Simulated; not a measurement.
# P12Br2Pd2, revPBE: a self-consistent calculation at fixed positions

Program: an electronic-structure code (development build), plane waves with its own PAW datasets. The cell is a known structure type with other elements put in, at an estimated volume. It was generated, and needn't be a real material.

## Input

Lengths are in Å, energies in eV and positions fractional. Keys for the starting density, mixing and convergence are left out.

```yaml
crystal:
  lattice:
    - [5.843283, 0.0, 0.0]
    - [0.0, 6.29058513, 0.0]
    - [-1.86345763, 0.0, 9.25003963]
  atoms:
    - { symbol: P, position: [0.353, 0.061, 0.293] }
    - { symbol: P, position: [0.647, 0.561, 0.707] }
    - { symbol: P, position: [0.807, 0.902, 0.424] }
    - { symbol: P, position: [0.193, 0.402, 0.576] }
    - { symbol: P, position: [0.724, 0.46, 0.377] }
    - { symbol: P, position: [0.276, 0.96, 0.623] }
    - { symbol: P, position: [0.291, 0.014, 0.954] }
    - { symbol: P, position: [0.709, 0.514, 0.046] }
    - { symbol: P, position: [0.182, 0.428, 0.922] }
    - { symbol: P, position: [0.818, 0.928, 0.078] }
    - { symbol: Br, position: [0.453, 0.248, 0.6721] }
    - { symbol: Br, position: [0.547, 0.748, 0.3279] }
    - { symbol: Pd, position: [0.2596, 0.25, 0.0917] }
    - { symbol: Pd, position: [0.7404, 0.75, 0.9083] }
    - { symbol: P, position: [0.228, 0.547, 0.228] }
    - { symbol: P, position: [0.772, 0.047, 0.772] }
kpoints:
  mp_grid: { grid: [3, 3, 2], shift: [0.0, 0.0, 0.0] }
magnetization:
  spin_polarized: false
scf:
  occupations: { method: cold, width: 0.2727 }
  lower_state_search: "off"
hamiltonian:
  pseudopotentials: { kind: paw }
  xc: revpbe
basis:
  ecutwfc: 420
```

## Result

- Free energy: -28597.5226 eV per cell, -1787.3452 eV per atom (its zero depends on the PAW datasets)
- Energy extrapolated to zero smearing: -28597.5228 eV per cell
- Valence electrons: 110
- k-points at the start of the run: 8
- Spin: not polarised

Electrons near each atom are the smooth valence density's integral over a sphere (radii in Å: P 1.39, Br 1.40, Pd 1.40). The spheres may overlap, only waves up to 11 Å⁻¹ are summed, and the values aren't ionic charges.

| Atom | Electrons |
|---|---|
| P 1 | 4.51 |
| P 2 | 4.51 |
| P 3 | 4.80 |
| P 4 | 4.80 |
| P 5 | 4.36 |
| P 6 | 4.36 |
| P 7 | 4.70 |
| P 8 | 4.70 |
| P 9 | 4.98 |
| P 10 | 4.98 |
| Br 11 | 7.19 |
| Br 12 | 7.19 |
| Pd 13 | 18.40 |
| Pd 14 | 18.40 |
| P 15 | 4.38 |
| P 16 | 4.38 |

Long-wave Fourier components of the smooth valence density, as its integral over the cell times exp(-iG·r), in electrons:

| h k l | d, Å | Re | Im |
|---|---|---|---|
| 0 0 1 | 9.250 | 23.7 | 0.00 |
| 1 0 0 | 5.728 | -12.8 | 0.00 |
| 1 0 -1 | 5.368 | 17.5 | 0.00 |
| 0 1 1 | 5.202 | -6.16 | 1.57 |
| 0 1 -1 | 5.202 | 6.16 | -1.57 |
| 0 0 2 | 4.625 | 7.96 | 0.00 |
| 1 0 1 | 4.489 | -9.77 | 0.00 |
| 1 1 0 | 4.235 | -35.5 | -0.74 |
| 1 -1 0 | 4.235 | 35.5 | -0.74 |
| 1 1 -1 | 4.083 | -18.8 | -0.22 |
| 1 -1 -1 | 4.083 | 18.8 | -0.22 |
| 1 0 -2 | 4.006 | 35.8 | 0.00 |
| 0 1 2 | 3.726 | -28.4 | 1.16 |
| 0 1 -2 | 3.726 | 28.4 | -1.16 |

This state isn't known to be the ground state.
